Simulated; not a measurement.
# C4Ge4Nd2, a composed functional: a self-consistent calculation at fixed positions

Program: an electronic-structure code (development build), plane waves with its own PAW datasets. The cell is a known structure type with other elements put in, then strained and with its atoms displaced. It was generated, and needn't be a real material.

## Input

Lengths are in Å, energies in eV and positions fractional. Keys for the starting density, mixing and convergence are left out.

```yaml
crystal:
  lattice:
    - [6.158896, -0.001125, -0.19407]
    - [-0.001125, 6.339892, 0.215605]
    - [-0.135803, 0.150872, 4.128292]
  atoms:
    - { symbol: C, position: [0.154175, 0.654535, 0.518589] }
    - { symbol: C, position: [0.333594, 0.163911, 0.50248] }
    - { symbol: C, position: [0.851848, 0.317842, 0.494204] }
    - { symbol: C, position: [0.64991, 0.82618, 0.501811] }
    - { symbol: Ge, position: [0.360452, 0.882737, 0.519014] }
    - { symbol: Ge, position: [0.123802, 0.358198, 0.486558] }
    - { symbol: Ge, position: [0.639713, 0.142897, 0.502696] }
    - { symbol: Ge, position: [0.83497, 0.652968, 0.478638] }
    - { symbol: Nd, position: [0.00096, 0.00819, 0.990062] }
    - { symbol: Nd, position: [0.499126, 0.494328, 0.984449] }
kpoints:
  mp_grid: { grid: [3, 3, 5], shift: [0.0, 0.5, 0.5] }
magnetization:
  spin_polarized: false
scf:
  occupations: { method: fermi_dirac }
  lower_state_search: "off"
hamiltonian:
  pseudopotentials: { kind: paw }
  xc: { exchange: { rpw86: 0.24, slater: 0.76 }, correlation: pbesol }
basis:
  ecutwfc: 420
```

## Result

- Free energy: -32168.6529 eV per cell, -3216.8653 eV per atom (its zero depends on the PAW datasets)
- Energy extrapolated to zero smearing: -32168.0638 eV per cell
- Valence electrons: 100
- k-points at the start of the run: 23
- Spin: not polarised

Electrons near each atom are the smooth valence density's integral over a sphere (radii in Å: C 1.06, Ge 1.40, Nd 1.40). The spheres may overlap, only waves up to 11 Å⁻¹ are summed, and the values aren't ionic charges.

| Atom | Electrons |
|---|---|
| C 1 | 3.84 |
| C 2 | 4.15 |
| C 3 | 4.23 |
| C 4 | 4.28 |
| Ge 5 | 14.19 |
| Ge 6 | 14.42 |
| Ge 7 | 14.15 |
| Ge 8 | 14.19 |
| Nd 9 | 11.60 |
| Nd 10 | 11.59 |

Long-wave Fourier components of the smooth valence density, as its integral over the cell times exp(-iG·r), in electrons:

| h k l | d, Å | Re | Im |
|---|---|---|---|
| 0 1 0 | 6.328 | 2.03 | -2.04 |
| 1 0 0 | 6.149 | -0.44 | 1.62 |
| 1 1 0 | 4.417 | -4.76 | -2.92 |
| 1 -1 0 | 4.403 | -1.43 | 0.04 |
| 0 0 1 | 4.114 | -38.5 | 0.86 |
| 0 1 1 | 3.566 | -2.24 | 2.34 |
| 1 0 -1 | 3.526 | -1.34 | 0.86 |
| 0 1 -1 | 3.343 | -1.18 | -1.68 |
| 1 0 1 | 3.322 | 2.18 | -3.94 |
| 0 2 0 | 3.164 | 1.91 | -0.31 |
| 1 -1 -1 | 3.160 | 31.3 | 1.21 |
| 2 0 0 | 3.075 | 1.75 | -1.39 |
| 1 1 1 | 3.015 | 33.0 | 5.43 |
| 1 1 -1 | 3.006 | 32.0 | -1.10 |

This state isn't known to be the ground state.
